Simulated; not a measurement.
# Li, a composed functional: a self-consistent calculation at fixed positions

Program: an electronic-structure code (development build), plane waves with its own PAW datasets. The cell matches entry 9012447 of the Crystallography Open Database, at 0.970 times its volume per atom.

## Input

Lengths are in Å, energies in eV and positions fractional. Keys for the starting density, mixing and convergence are left out.

```yaml
crystal:
  lattice:
    - [-1.73753805, 1.73753805, 1.73753805]
    - [1.73753805, -1.73753805, 1.73753805]
    - [1.73753805, 1.73753805, -1.73753805]
  atoms:
    - { symbol: Li, position: [0.0, 0.0, 0.0] }
kpoints:
  mp_grid: { grid: [7, 7, 7], shift: [0.0, 0.0, 0.0] }
magnetization:
  spin_polarized: false
scf:
  occupations: { method: fermi_dirac, width: 0.0349 }
  lower_state_search: "off"
hamiltonian:
  pseudopotentials: { kind: paw }
  xc: { exchange: slater, correlation: pbe }
basis:
  ecutwfc: 420
```

## Result

- Free energy: -199.1263 eV per cell, -199.1263 eV per atom (its zero depends on the PAW datasets)
- Energy extrapolated to zero smearing: -199.1249 eV per cell
- Valence electrons: 3
- k-points at the start of the run: 20
- Spin: not polarised

Electrons near each atom are the smooth valence density's integral over a sphere (radii in Å: Li 1.40). The spheres may overlap, only waves up to 11 Å⁻¹ are summed, and the values aren't ionic charges.

| Atom | Electrons |
|---|---|
| Li 1 | 2.47 |

Long-wave Fourier components of the smooth valence density, as its integral over the cell times exp(-iG·r), in electrons:

| h k l | d, Å | Re | Im |
|---|---|---|---|
| 0 0 1 | 2.457 | 1.63 | 0.00 |
| 0 1 0 | 2.457 | 1.63 | 0.00 |
| 0 1 -1 | 2.457 | 1.63 | 0.00 |
| 1 0 0 | 2.457 | 1.63 | 0.00 |
| 1 0 -1 | 2.457 | 1.63 | 0.00 |
| 1 -1 0 | 2.457 | 1.63 | 0.00 |
| 1 1 -1 | 1.738 | 1.38 | 0.00 |
| 1 -1 1 | 1.738 | 1.38 | 0.00 |
| 1 -1 -1 | 1.738 | 1.38 | 0.00 |
| 0 1 1 | 1.419 | 1.17 | 0.00 |
| 0 1 -2 | 1.419 | 1.17 | 0.00 |
| 0 2 -1 | 1.419 | 1.17 | 0.00 |
| 1 0 1 | 1.419 | 1.17 | 0.00 |
| 1 0 -2 | 1.419 | 1.17 | 0.00 |

This state isn't known to be the ground state.
